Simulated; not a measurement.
# ZnBa, a composed functional: a self-consistent calculation at fixed positions

Program: an electronic-structure code (development build), plane waves with its own PAW datasets. The cell is a known structure type with other elements put in, at an estimated volume, with no exact symmetry. It was generated, and needn't be a real material.

## Input

Lengths are in Å, energies in eV and positions fractional. Keys for the starting density, mixing and convergence are left out.

```yaml
crystal:
  lattice:
    - [0.06936208, 3.07240712, 3.08052737]
    - [3.13712428, 0.04451265, 3.10537679]
    - [3.10203804, 3.0621703, 0.0795989]
  atoms:
    - { symbol: Zn, position: [0.44991, 0.50187, 0.456274] }
    - { symbol: Ba, position: [0.047785, 0.93358, 0.9855] }
kpoints:
  mp_grid: { grid: [5, 5, 5], shift: [0.0, 0.0, 0.5] }
magnetization:
  spin_polarized: false
scf:
  occupations: { method: fermi_dirac }
  lower_state_search: "off"
hamiltonian:
  pseudopotentials: { kind: paw }
  xc: { exchange: { b88: 0.77, pbe: 0.23 }, correlation: lyp }
basis:
  ecutwfc: 420
```

## Result

- Free energy: -9288.2723 eV per cell, -4644.1361 eV per atom (its zero depends on the PAW datasets)
- Energy extrapolated to zero smearing: -9288.2363 eV per cell
- Valence electrons: 22
- k-points at the start of the run: 63
- Spin: not polarised

Electrons near each atom are the smooth valence density's integral over a sphere (radii in Å: Zn 1.40, Ba 1.40). The spheres may overlap, only waves up to 11 Å⁻¹ are summed, and the values aren't ionic charges.

| Atom | Electrons |
|---|---|
| Zn 1 | 11.34 |
| Ba 2 | 7.53 |

Long-wave Fourier components of the smooth valence density, as its integral over the cell times exp(-iG·r), in electrons:

| h k l | d, Å | Re | Im |
|---|---|---|---|
| 1 1 1 | 3.609 | -3.29 | -4.14 |
| 0 1 0 | 3.539 | -5.12 | 1.93 |
| 1 0 0 | 3.502 | -4.49 | -4.15 |
| 0 0 1 | 3.486 | -4.43 | -2.09 |
| 0 1 1 | 3.083 | 11.4 | 3.96 |
| 1 1 0 | 3.051 | 11.6 | 2.97 |
| 1 0 1 | 3.045 | 10.5 | 4.09 |
| 1 2 1 | 2.207 | 7.02 | 4.57 |
| 1 1 2 | 2.178 | 5.86 | 5.55 |
| 2 1 1 | 2.175 | 5.69 | 5.15 |
| 1 -1 0 | 2.155 | 7.43 | 1.25 |
| 0 1 -1 | 2.136 | 7.70 | -1.46 |
| 1 0 -1 | 2.133 | 7.90 | -0.23 |
| 1 2 2 | 1.882 | -3.51 | -4.05 |

This state isn't known to be the ground state.
